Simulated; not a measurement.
# CoNbSn, r2SCAN: a self-consistent calculation at fixed positions

Program: an electronic-structure code (development build), plane waves with its own PAW datasets. The cell matches entry 1525308 of the Crystallography Open Database, at 1.034 times its volume per atom.

## Input

Lengths are in Å, energies in eV and positions fractional. Keys for the starting density, mixing and convergence are left out.

```yaml
crystal:
  lattice:
    - [0.0, 3.008993, 3.008993]
    - [3.008993, 0.0, 3.008993]
    - [3.008993, 3.008993, 0.0]
  atoms:
    - { symbol: Co, position: [0.5, 0.5, 0.5] }
    - { symbol: Nb, position: [0.25, 0.25, 0.25] }
    - { symbol: Sn, position: [0.0, 0.0, 0.0] }
kpoints:
  mp_grid: { grid: [5, 5, 5], shift: [0.0, 0.0, 0.0] }
magnetization:
  spin_polarized: false
scf:
  occupations: { method: fermi_dirac, width: 0.0154 }
  lower_state_search: "off"
hamiltonian:
  pseudopotentials: { kind: paw }
  xc: r2scan
basis:
  ecutwfc: 500
```

## Result

- Free energy: -15731.6406 eV per cell, -5243.8802 eV per atom (its zero depends on the PAW datasets)
- Energy extrapolated to zero smearing: -15731.6388 eV per cell
- Valence electrons: 44
- k-points at the start of the run: 10
- Spin: not polarised

Electrons near each atom are the smooth valence density's integral over a sphere (radii in Å: Co 1.39, Nb 1.40, Sn 1.40). The spheres may overlap, only waves up to 11 Å⁻¹ are summed, and the values aren't ionic charges.

| Atom | Electrons |
|---|---|
| Co 1 | 16.73 |
| Nb 2 | 11.70 |
| Sn 3 | 12.65 |

Long-wave Fourier components of the smooth valence density, as its integral over the cell times exp(-iG·r), in electrons:

| h k l | d, Å | Re | Im |
|---|---|---|---|
| 0 1 0 | 3.474 | -4.35 | -7.82 |
| 1 0 0 | 3.474 | -4.35 | -7.82 |
| 0 0 1 | 3.474 | -4.35 | -7.82 |
| 1 1 1 | 3.474 | -4.35 | 7.82 |
| 0 1 1 | 3.009 | 14.0 | 0.00 |
| 1 0 1 | 3.009 | 14.0 | 0.00 |
| 1 1 0 | 3.009 | 14.0 | 0.00 |
| 0 1 -1 | 2.128 | 19.9 | 0.00 |
| 1 0 -1 | 2.128 | 19.9 | 0.00 |
| 1 1 2 | 2.128 | 19.9 | 0.00 |
| 1 2 1 | 2.128 | 19.9 | 0.00 |
| 1 -1 0 | 2.128 | 19.9 | 0.00 |
| 2 1 1 | 2.128 | 19.9 | 0.00 |
| 0 2 1 | 1.815 | -4.20 | 2.96 |

This state isn't known to be the ground state.
